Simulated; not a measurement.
# B8P8, a composed functional: a self-consistent calculation at fixed positions

Program: an electronic-structure code (development build), plane waves with its own PAW datasets. The cell is a slab in vacuum. It was generated, and needn't be a real material.

## Input

Lengths are in Å, energies in eV and positions fractional. Keys for the starting density, mixing and convergence are left out.

```yaml
crystal:
  lattice:
    - [3.093941, 0.0, 0.0]
    - [-1.543342, 2.693224, 0.0]
    - [0.0, 0.0, 28.997784]
  atoms:
    - { symbol: B, position: [0.892968, 0.120192, 0.032158] }
    - { symbol: B, position: [0.533189, 0.457885, 0.120483] }
    - { symbol: B, position: [0.21986, 0.77927, 0.210116] }
    - { symbol: B, position: [0.890962, 0.122583, 0.296189] }
    - { symbol: B, position: [0.545915, 0.42854, 0.384189] }
    - { symbol: B, position: [0.216213, 0.767154, 0.47348] }
    - { symbol: B, position: [0.876053, 0.106489, 0.562303] }
    - { symbol: B, position: [0.534671, 0.42398, 0.647688] }
    - { symbol: P, position: [0.546209, 0.462999, 0.05495] }
    - { symbol: P, position: [0.233809, 0.798087, 0.142257] }
    - { symbol: P, position: [0.872204, 0.09692, 0.232341] }
    - { symbol: P, position: [0.526482, 0.439864, 0.31858] }
    - { symbol: P, position: [0.209285, 0.75813, 0.404506] }
    - { symbol: P, position: [0.876845, 0.080001, 0.495153] }
    - { symbol: P, position: [0.564977, 0.447828, 0.581108] }
    - { symbol: P, position: [0.24079, 0.762768, 0.671525] }
kpoints:
  mp_grid: { grid: [7, 7, 1], shift: [0.0, 0.5, 0.0] }
magnetization:
  spin_polarized: false
scf:
  occupations: { method: fermi_dirac, width: 0.0638 }
  lower_state_search: "off"
hamiltonian:
  pseudopotentials: { kind: paw }
  xc: { exchange: r2scan, correlation: pbesol }
basis:
  ecutwfc: 500
```

## Result

- Free energy: -7355.0797 eV per cell, -459.6925 eV per atom (its zero depends on the PAW datasets)
- Energy extrapolated to zero smearing: -7355.0338 eV per cell
- Valence electrons: 64
- k-points at the start of the run: 25
- Spin: not polarised

Electrons near each atom are the smooth valence density's integral over a sphere (radii in Å: B 1.15, P 1.39). The spheres may overlap, only waves up to 11 Å⁻¹ are summed, and the values aren't ionic charges.

| Atom | Electrons |
|---|---|
| B 1 | 3.14 |
| B 2 | 3.60 |
| B 3 | 3.53 |
| B 4 | 3.66 |
| B 5 | 3.66 |
| B 6 | 3.52 |
| B 7 | 3.65 |
| B 8 | 3.47 |
| P 9 | 5.47 |
| P 10 | 5.45 |
| P 11 | 5.57 |
| P 12 | 5.51 |
| P 13 | 5.46 |
| P 14 | 5.48 |
| P 15 | 5.53 |
| P 16 | 5.07 |

Long-wave Fourier components of the smooth valence density, as its integral over the cell times exp(-iG·r), in electrons:

| h k l | d, Å | Re | Im |
|---|---|---|---|
| 0 0 1 | 28.998 | -14.2 | -18.4 |
| 0 0 2 | 14.499 | 3.39 | -13.3 |
| 0 0 3 | 9.666 | 3.39 | -1.06 |
| 0 0 4 | 7.249 | -3.32 | -2.56 |
| 0 0 5 | 5.800 | -1.07 | -5.63 |
| 0 0 6 | 4.833 | 2.07 | -2.58 |
| 0 0 7 | 4.143 | -1.06 | 0.45 |
| 0 0 8 | 3.625 | -1.39 | -3.56 |
| 0 0 9 | 3.222 | 1.57 | -4.36 |
| 0 0 10 | 2.900 | 0.74 | 0.12 |
| 0 1 0 | 2.693 | -1.36 | -0.06 |
| 1 0 0 | 2.684 | -1.79 | -0.16 |
| 0 1 1 | 2.682 | -0.40 | -0.92 |
| 0 1 -1 | 2.682 | -0.30 | 0.35 |

This state isn't known to be the ground state.
